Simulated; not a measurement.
# Na4HgSP, a composed functional: a self-consistent calculation at fixed positions

Program: an electronic-structure code (development build), plane waves with its own PAW datasets. The cell is a crystal's, with a point defect. It was generated, and needn't be a real material.

## Input

Lengths are in Å, energies in eV and positions fractional. Keys for the starting density, mixing and convergence are left out.

```yaml
crystal:
  lattice:
    - [5.05194, 0.011897, 0.023188]
    - [-2.515667, 4.414163, -0.027623]
    - [0.032406, -2.978087, 8.493653]
  atoms:
    - { symbol: Na, position: [0.206593, 0.39772, 0.596072] }
    - { symbol: Na, position: [0.787517, 0.619907, 0.391068] }
    - { symbol: Hg, position: [0.987008, 0.900797, 0.986918] }
    - { symbol: S, position: [0.101091, 0.162003, 0.293198] }
    - { symbol: P, position: [0.913244, 0.828782, 0.698082] }
    - { symbol: Na, position: [0.435496, 0.776938, 0.169567] }
    - { symbol: Na, position: [0.633836, 0.207059, 0.803729] }
kpoints:
  mp_grid: { grid: [4, 4, 2], shift: [0.5, 0.0, 0.5] }
magnetization:
  spin_polarized: false
scf:
  occupations: { method: fermi_dirac }
  lower_state_search: "off"
hamiltonian:
  pseudopotentials: { kind: paw }
  xc: { exchange: rpw86, correlation: pbe }
basis:
  ecutwfc: 420
```

## Result

- Free energy: -21564.2967 eV per cell, -3080.6138 eV per atom (its zero depends on the PAW datasets)
- Energy extrapolated to zero smearing: -21564.2420 eV per cell
- Valence electrons: 67
- k-points at the start of the run: 16
- Spin: not polarised

Electrons near each atom are the smooth valence density's integral over a sphere (radii in Å: Na 1.40, Hg 1.40, S 1.32, P 1.39). The spheres may overlap, only waves up to 11 Å⁻¹ are summed, and the values aren't ionic charges.

| Atom | Electrons |
|---|---|
| Na 1 | 8.32 |
| Na 2 | 8.30 |
| Hg 3 | 18.59 |
| S 4 | 5.26 |
| P 5 | 4.37 |
| Na 6 | 8.21 |
| Na 7 | 8.27 |

Long-wave Fourier components of the smooth valence density, as its integral over the cell times exp(-iG·r), in electrons:

| h k l | d, Å | Re | Im |
|---|---|---|---|
| 0 0 1 | 8.482 | 9.03 | 0.65 |
| 0 1 -1 | 4.360 | 9.92 | 8.97 |
| 1 0 0 | 4.334 | 13.8 | 3.16 |
| 1 -1 0 | 4.305 | 15.7 | -4.72 |
| 0 0 2 | 4.241 | 3.61 | 1.41 |
| 0 1 0 | 4.166 | 7.94 | 9.03 |
| 1 -1 1 | 4.154 | 6.17 | -10.2 |
| 1 0 -1 | 4.149 | 8.74 | 0.21 |
| 0 1 -2 | 3.643 | 0.51 | 7.61 |
| 1 0 1 | 3.623 | 2.52 | 3.77 |
| 1 -1 -1 | 3.587 | -1.87 | -2.64 |
| 1 -1 2 | 3.338 | 34.3 | -4.07 |
| 0 1 1 | 3.325 | 32.2 | 9.88 |
| 1 0 -2 | 3.319 | 34.4 | -6.50 |

This state isn't known to be the ground state.
